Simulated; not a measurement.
# Au6Rb2Sr2, PBE with spin-orbit coupling: a self-consistent calculation at fixed positions

Program: an electronic-structure code (development build), plane waves with its own PAW datasets. The cell is a known structure type with other elements put in, at an estimated volume. It was generated, and needn't be a real material.

## Input

Lengths are in Å, energies in eV and positions fractional. Keys for the starting density, mixing and convergence are left out.

```yaml
crystal:
  lattice:
    - [6.810257, 0.0, 0.0]
    - [0.0, 6.810257, 0.0]
    - [0.0, 0.0, 6.00532]
  atoms:
    - { symbol: Au, position: [0.0, 0.5, 0.5] }
    - { symbol: Au, position: [0.0, 0.0, 0.5] }
    - { symbol: Au, position: [0.5, 0.0, 0.5] }
    - { symbol: Au, position: [0.5, 0.5, 0.5] }
    - { symbol: Au, position: [0.25, 0.25, 0.81975] }
    - { symbol: Au, position: [0.75, 0.75, 0.18025] }
    - { symbol: Rb, position: [0.25, 0.25, 0.2656] }
    - { symbol: Rb, position: [0.75, 0.75, 0.7344] }
    - { symbol: Sr, position: [0.25, 0.75, 0.0] }
    - { symbol: Sr, position: [0.75, 0.25, 0.0] }
kpoints:
  mp_grid: { grid: [3, 3, 3], shift: [0.5, 0.5, 0.5] }
magnetization:
  noncollinear: true
  spin_orbit: true
scf:
  occupations: { method: methfessel_paxton, width: 0.1491 }
hamiltonian:
  pseudopotentials: { kind: paw_fr }
  xc: pbe
basis:
  ecutwfc: 420
```

## Result

- Free energy: -92744.1111 eV per cell, -9274.4111 eV per atom (its zero depends on the PAW datasets)
- Energy extrapolated to zero smearing: -92744.1062 eV per cell
- Valence electrons: 152
- k-points at the start of the run: 6
- Spin: spinor wavefunctions, with every site's spin moment under 0.01 μB

Electrons near each atom are the smooth valence density's integral over a sphere (radii in Å: Au 1.40, Rb 1.40, Sr 1.40). The spheres may overlap, only waves up to 11 Å⁻¹ are summed, and the values aren't ionic charges.

| Atom | Electrons |
|---|---|
| Au 1 | 17.75 |
| Au 2 | 17.75 |
| Au 3 | 17.75 |
| Au 4 | 17.75 |
| Au 5 | 17.77 |
| Au 6 | 17.77 |
| Rb 7 | 7.77 |
| Rb 8 | 7.77 |
| Sr 9 | 7.91 |
| Sr 10 | 7.91 |

Long-wave Fourier components of the smooth valence density, as its integral over the cell times exp(-iG·r), in electrons:

| h k l | d, Å | Re | Im |
|---|---|---|---|
| 0 0 1 | 6.005 | -38.8 | 0.00 |
| 1 1 0 | 4.816 | -30.3 | 0.00 |
| 1 -1 0 | 4.816 | 30.3 | 0.00 |
| 0 1 1 | 4.504 | 15.5 | 0.00 |
| 0 1 -1 | 4.504 | -15.5 | 0.00 |
| 1 0 1 | 4.504 | 15.5 | 0.00 |
| 1 0 -1 | 4.504 | -15.5 | 0.00 |
| 1 1 1 | 3.757 | 0.55 | 0.00 |
| 1 1 -1 | 3.757 | 0.55 | 0.00 |
| 1 -1 1 | 3.757 | -0.55 | 0.00 |
| 1 -1 -1 | 3.757 | -0.55 | 0.00 |
| 0 2 0 | 3.405 | 5.95 | 0.00 |
| 2 0 0 | 3.405 | 5.95 | 0.00 |
| 0 0 2 | 3.003 | 33.2 | 0.00 |

This state isn't known to be the ground state.
